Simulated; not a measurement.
# Ge4Cr2, HSE06: a self-consistent calculation at fixed positions

Program: an electronic-structure code (development build), plane waves with its own PAW datasets. The cell is a known structure type with other elements put in, then strained and with its atoms displaced. It was generated, and needn't be a real material.

## Input

Lengths are in Å, energies in eV and positions fractional. Keys for the starting density, mixing and convergence are left out.

```yaml
crystal:
  lattice:
    - [-0.014783, 3.009191, 0.067831]
    - [4.075679, -1.524604, 0.073259]
    - [-0.777464, 1.369433, -6.324213]
  atoms:
    - { symbol: Ge, position: [0.588083, 0.797603, 0.57401], spin: 0.0 }
    - { symbol: Ge, position: [0.377593, 0.157552, 0.402855], spin: 0.0 }
    - { symbol: Ge, position: [0.130464, 0.278205, 0.950493], spin: 0.0 }
    - { symbol: Ge, position: [0.848567, 0.734187, 0.022072], spin: 0.0 }
    - { symbol: Cr, position: [0.801927, 0.375743, 0.743498], spin: 3.0 }
    - { symbol: Cr, position: [0.173544, 0.59827, 0.312184], spin: 3.0 }
kpoints:
  mp_grid: { grid: [6, 5, 3], shift: [0, 0, 0] }
magnetization:
  spin_polarized: true
scf:
  occupations: { method: fermi_dirac, width: 0.101 }
hamiltonian:
  pseudopotentials: { kind: paw }
  xc: hse06
basis:
  ecutwfc: 420
```

## Result

- Free energy: -23929.7508 eV per cell, -3988.2918 eV per atom (its zero depends on the PAW datasets)
- Energy extrapolated to zero smearing: -23929.7234 eV per cell
- Valence electrons: 84
- k-points at the start of the run: 46
- Spin: collinear
- Total spin moment of the cell: about 3.3 μB

Electrons near each atom are the smooth valence density's integral over a sphere (radii in Å: Ge 1.40, Cr 1.40). The spheres may overlap, only waves up to 11 Å⁻¹ are summed, and the values aren't ionic charges. The spin moments are the program's own, from other spheres that don't overlap.

| Atom | Electrons | Spin moment, μB |
|---|---|---|
| Ge 1 | 13.69 | -0.06 |
| Ge 2 | 13.55 | -0.08 |
| Ge 3 | 14.22 | -0.02 |
| Ge 4 | 13.75 | -0.01 |
| Cr 5 | 14.71 | 1.52 |
| Cr 6 | 14.31 | 1.46 |

Long-wave Fourier components of the smooth valence density, as its integral over the cell times exp(-iG·r), in electrons:

| h k l | d, Å | Re | Im |
|---|---|---|---|
| 0 0 1 | 6.331 | -2.42 | 1.49 |
| 0 1 0 | 4.026 | -10.6 | 0.04 |
| 0 1 -1 | 3.648 | -15.1 | -1.48 |
| 0 1 1 | 3.192 | 1.06 | -5.03 |
| 0 0 2 | 3.165 | 10.3 | 10.7 |
| 1 0 0 | 2.791 | 4.21 | -0.22 |
| 1 -1 1 | 2.769 | 7.51 | -0.85 |
| 1 -1 0 | 2.758 | 0.57 | 1.24 |
| 0 1 -2 | 2.687 | -5.34 | 9.31 |
| 1 0 1 | 2.684 | 3.56 | 5.15 |
| 1 0 -1 | 2.441 | 37.2 | 3.73 |
| 1 -1 2 | 2.362 | 29.6 | -0.27 |
| 1 -1 -1 | 2.341 | 14.9 | -0.96 |
| 0 1 2 | 2.328 | 26.9 | 3.51 |

This state isn't known to be the ground state.
